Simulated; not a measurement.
# Cl4Nb2S4Br, PBE: a self-consistent calculation at fixed positions

Program: an electronic-structure code (development build), plane waves with its own PAW datasets. The cell is a crystal's, with a point defect. It was generated, and needn't be a real material.

## Input

Lengths are in Å, energies in eV and positions fractional. Keys for the starting density, mixing and convergence are left out.

```yaml
crystal:
  lattice:
    - [6.620101, -0.095678, 0.012407]
    - [3.394565, -5.824809, 0.034457]
    - [2.523815, -0.004831, -6.556311]
  atoms:
    - { symbol: Cl, position: [0.437939, 0.562011, 0.255001] }
    - { symbol: Cl, position: [0.002344, 0.574498, 0.732125] }
    - { symbol: Cl, position: [0.622134, 0.435099, 0.74497] }
    - { symbol: Cl, position: [0.979933, 0.388025, 0.264612] }
    - { symbol: Nb, position: [0.142112, 0.746991, 0.032673] }
    - { symbol: Nb, position: [0.818629, 0.279423, 0.021419] }
    - { symbol: S, position: [0.855149, 0.978879, 0.337507] }
    - { symbol: S, position: [0.127428, 0.991777, 0.68806] }
    - { symbol: S, position: [0.659558, 0.012753, 0.130379] }
    - { symbol: S, position: [0.34642, 0.984731, 0.87389] }
    - { symbol: Br, position: [0.330433, 0.955509, 0.314587] }
kpoints:
  mp_grid: { grid: [4, 3, 3], shift: [0.5, 0.5, 0.0] }
magnetization:
  spin_polarized: false
scf:
  occupations: { method: fermi_dirac }
  lower_state_search: "off"
hamiltonian:
  pseudopotentials: { kind: paw }
  xc: pbe
basis:
  ecutwfc: 420
```

## Result

- Free energy: -19817.4366 eV per cell, -1801.5851 eV per atom (its zero depends on the PAW datasets)
- Energy extrapolated to zero smearing: -19817.3628 eV per cell
- Valence electrons: 85
- k-points at the start of the run: 18
- Spin: not polarised

Electrons near each atom are the smooth valence density's integral over a sphere (radii in Å: Cl 1.28, Nb 1.40, S 1.32, Br 1.40). The spheres may overlap, only waves up to 11 Å⁻¹ are summed, and the values aren't ionic charges.

| Atom | Electrons |
|---|---|
| Cl 1 | 6.32 |
| Cl 2 | 6.11 |
| Cl 3 | 6.19 |
| Cl 4 | 6.18 |
| Nb 5 | 11.14 |
| Nb 6 | 11.18 |
| S 7 | 5.33 |
| S 8 | 5.25 |
| S 9 | 5.52 |
| S 10 | 5.22 |
| Br 11 | 6.27 |

Long-wave Fourier components of the smooth valence density, as its integral over the cell times exp(-iG·r), in electrons:

| h k l | d, Å | Re | Im |
|---|---|---|---|
| 0 0 1 | 6.561 | 20.1 | -8.56 |
| 0 1 0 | 5.775 | 1.62 | 1.35 |
| 1 1 0 | 5.520 | 18.4 | -7.20 |
| 1 0 0 | 5.381 | 11.2 | -0.38 |
| 1 1 1 | 5.085 | 14.2 | -0.35 |
| 1 0 1 | 5.008 | 6.12 | 4.35 |
| 0 1 -1 | 4.356 | -0.09 | 3.51 |
| 0 1 1 | 4.314 | -0.34 | -4.86 |
| 1 1 -1 | 3.690 | 7.44 | 3.09 |
| 1 0 -1 | 3.636 | 2.76 | 0.43 |
| 1 1 2 | 3.315 | 13.4 | 0.57 |
| 1 2 0 | 3.314 | -13.7 | -0.04 |
| 1 0 2 | 3.303 | 7.96 | -2.19 |
| 2 1 1 | 3.285 | 7.07 | 2.99 |

This state isn't known to be the ground state.
